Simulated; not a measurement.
# Zr2CuBrO2, PBEsol: a self-consistent calculation at fixed positions

Program: an electronic-structure code (development build), plane waves with its own PAW datasets. The cell is a known structure type with other elements put in, then strained and with its atoms displaced. It was generated, and needn't be a real material.

## Input

Lengths are in Å, energies in eV and positions fractional. Keys for the starting density, mixing and convergence are left out.

```yaml
crystal:
  lattice:
    - [3.702784, 0.053563, -0.054694]
    - [-1.805006, 3.131803, -0.029768]
    - [-1.961206, 0.875021, 8.974574]
  atoms:
    - { symbol: Zr, position: [0.69752, 0.165647, 0.259323] }
    - { symbol: Zr, position: [0.212776, 0.755734, 0.738898] }
    - { symbol: Cu, position: [0.474913, 0.513836, 0.49952] }
    - { symbol: Br, position: [0.0219, 0.005581, 0.00601] }
    - { symbol: O, position: [0.415459, 0.556071, 0.3273] }
    - { symbol: O, position: [0.525213, 0.382921, 0.706872] }
kpoints:
  mp_grid: { grid: [6, 6, 2], shift: [0.0, 0.0, 0.0] }
magnetization:
  spin_polarized: false
scf:
  occupations: { method: fermi_dirac }
  lower_state_search: "off"
hamiltonian:
  pseudopotentials: { kind: paw }
  xc: pbesol
basis:
  ecutwfc: 420
```

## Result

- Free energy: -18705.8812 eV per cell, -3117.6469 eV per atom (its zero depends on the PAW datasets)
- Energy extrapolated to zero smearing: -18705.7974 eV per cell
- Valence electrons: 62
- k-points at the start of the run: 40
- Spin: not polarised

Electrons near each atom are the smooth valence density's integral over a sphere (radii in Å: Zr 1.40, Cu 1.40, Br 1.40, O 0.95). The spheres may overlap, only waves up to 11 Å⁻¹ are summed, and the values aren't ionic charges.

| Atom | Electrons |
|---|---|
| Zr 1 | 10.13 |
| Zr 2 | 10.17 |
| Cu 3 | 20.10 |
| Br 4 | 6.09 |
| O 5 | 6.00 |
| O 6 | 5.77 |

Long-wave Fourier components of the smooth valence density, as its integral over the cell times exp(-iG·r), in electrons:

| h k l | d, Å | Re | Im |
|---|---|---|---|
| 0 0 1 | 8.959 | -17.7 | 0.15 |
| 0 0 2 | 4.480 | -2.61 | 1.17 |
| 1 0 0 | 3.194 | -20.6 | -4.56 |
| 1 0 -1 | 3.174 | 11.6 | 0.30 |
| 0 1 0 | 3.147 | -15.8 | 0.58 |
| 1 -1 -1 | 3.135 | -22.0 | -4.65 |
| 1 -1 0 | 3.066 | 11.0 | 2.78 |
| 0 1 1 | 3.049 | 13.2 | -3.84 |
| 0 0 3 | 2.986 | -1.91 | -2.87 |
| 0 1 -1 | 2.895 | 25.7 | 0.84 |
| 1 0 1 | 2.866 | 27.4 | 4.97 |
| 1 -1 -2 | 2.862 | 27.9 | 3.69 |
| 1 0 -2 | 2.823 | -5.89 | -0.19 |
| 1 -1 1 | 2.712 | -3.88 | -4.08 |

This state isn't known to be the ground state.
